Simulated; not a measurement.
# Sr2Ni4P8As, PBE: a self-consistent calculation at fixed positions

Program: an electronic-structure code (development build), plane waves with its own PAW datasets. The cell is a crystal's, with a point defect. It was generated, and needn't be a real material.

## Input

Lengths are in Å, energies in eV and positions fractional. Keys for the starting density, mixing and convergence are left out.

```yaml
crystal:
  lattice:
    - [-5.464445, -0.008718, -0.027903]
    - [2.783155, -0.035443, 9.799823]
    - [2.740247, 5.067926, -0.00612]
  atoms:
    - { symbol: Sr, position: [0.63209, 0.240829, 0.257547] }
    - { symbol: Sr, position: [0.381627, 0.745735, 0.779735] }
    - { symbol: Ni, position: [0.010021, 0.012728, 0.268881] }
    - { symbol: Ni, position: [0.256794, 0.493129, 0.293796] }
    - { symbol: Ni, position: [0.017282, 0.985917, 0.735348] }
    - { symbol: Ni, position: [0.733528, 0.517366, 0.72333] }
    - { symbol: P, position: [0.333943, 0.135431, 0.648645] }
    - { symbol: P, position: [0.786403, 0.123833, 0.878682] }
    - { symbol: P, position: [0.045298, 0.36586, 0.907904] }
    - { symbol: P, position: [0.292584, 0.334033, 0.591187] }
    - { symbol: P, position: [0.700543, 0.849949, 0.409941] }
    - { symbol: P, position: [0.180504, 0.851074, 0.158247] }
    - { symbol: P, position: [0.960494, 0.626118, 0.184288] }
    - { symbol: P, position: [0.688858, 0.629302, 0.365259] }
    - { symbol: As, position: [0.494205, 0.007273, 0.024385] }
kpoints:
  mp_grid: { grid: [4, 2, 4], shift: [0.0, 0.0, 0.5] }
magnetization:
  spin_polarized: false
scf:
  occupations: { method: fermi_dirac }
  lower_state_search: "off"
hamiltonian:
  pseudopotentials: { kind: paw }
  xc: pbe
basis:
  ecutwfc: 420
```

## Result

- Free energy: -41352.0967 eV per cell, -2756.8064 eV per atom (its zero depends on the PAW datasets)
- Energy extrapolated to zero smearing: -41351.9721 eV per cell
- Valence electrons: 147
- k-points at the start of the run: 16
- Spin: not polarised

Electrons near each atom are the smooth valence density's integral over a sphere (radii in Å: Sr 1.40, Ni 1.38, P 1.39, As 1.40). The spheres may overlap, only waves up to 11 Å⁻¹ are summed, and the values aren't ionic charges.

| Atom | Electrons |
|---|---|
| Sr 1 | 8.12 |
| Sr 2 | 8.04 |
| Ni 3 | 17.90 |
| Ni 4 | 18.05 |
| Ni 5 | 18.09 |
| Ni 6 | 17.71 |
| P 7 | 5.33 |
| P 8 | 4.99 |
| P 9 | 4.37 |
| P 10 | 4.80 |
| P 11 | 4.81 |
| P 12 | 4.70 |
| P 13 | 4.79 |
| P 14 | 4.96 |
| As 15 | 14.94 |

Long-wave Fourier components of the smooth valence density, as its integral over the cell times exp(-iG·r), in electrons:

| h k l | d, Å | Re | Im |
|---|---|---|---|
| 0 1 0 | 9.785 | 14.5 | 0.57 |
| 0 0 1 | 5.063 | 1.57 | -3.22 |
| 0 2 0 | 4.893 | 57.1 | -4.89 |
| 1 -1 -1 | 4.682 | -46.4 | -4.47 |
| 1 -1 0 | 4.678 | 16.8 | -3.47 |
| 1 0 -1 | 4.670 | 8.79 | 1.90 |
| 1 0 0 | 4.650 | 11.0 | -2.59 |
| 0 1 -1 | 4.512 | 20.5 | 0.09 |
| 0 1 1 | 4.482 | 10.8 | -0.78 |
| 1 -2 0 | 3.891 | 13.1 | -5.89 |
| 1 -2 -1 | 3.884 | 12.2 | -0.91 |
| 1 1 -1 | 3.865 | -42.3 | -3.48 |
| 1 1 0 | 3.844 | 18.7 | -1.68 |
| 0 2 -1 | 3.533 | 2.86 | 0.50 |

This state isn't known to be the ground state.
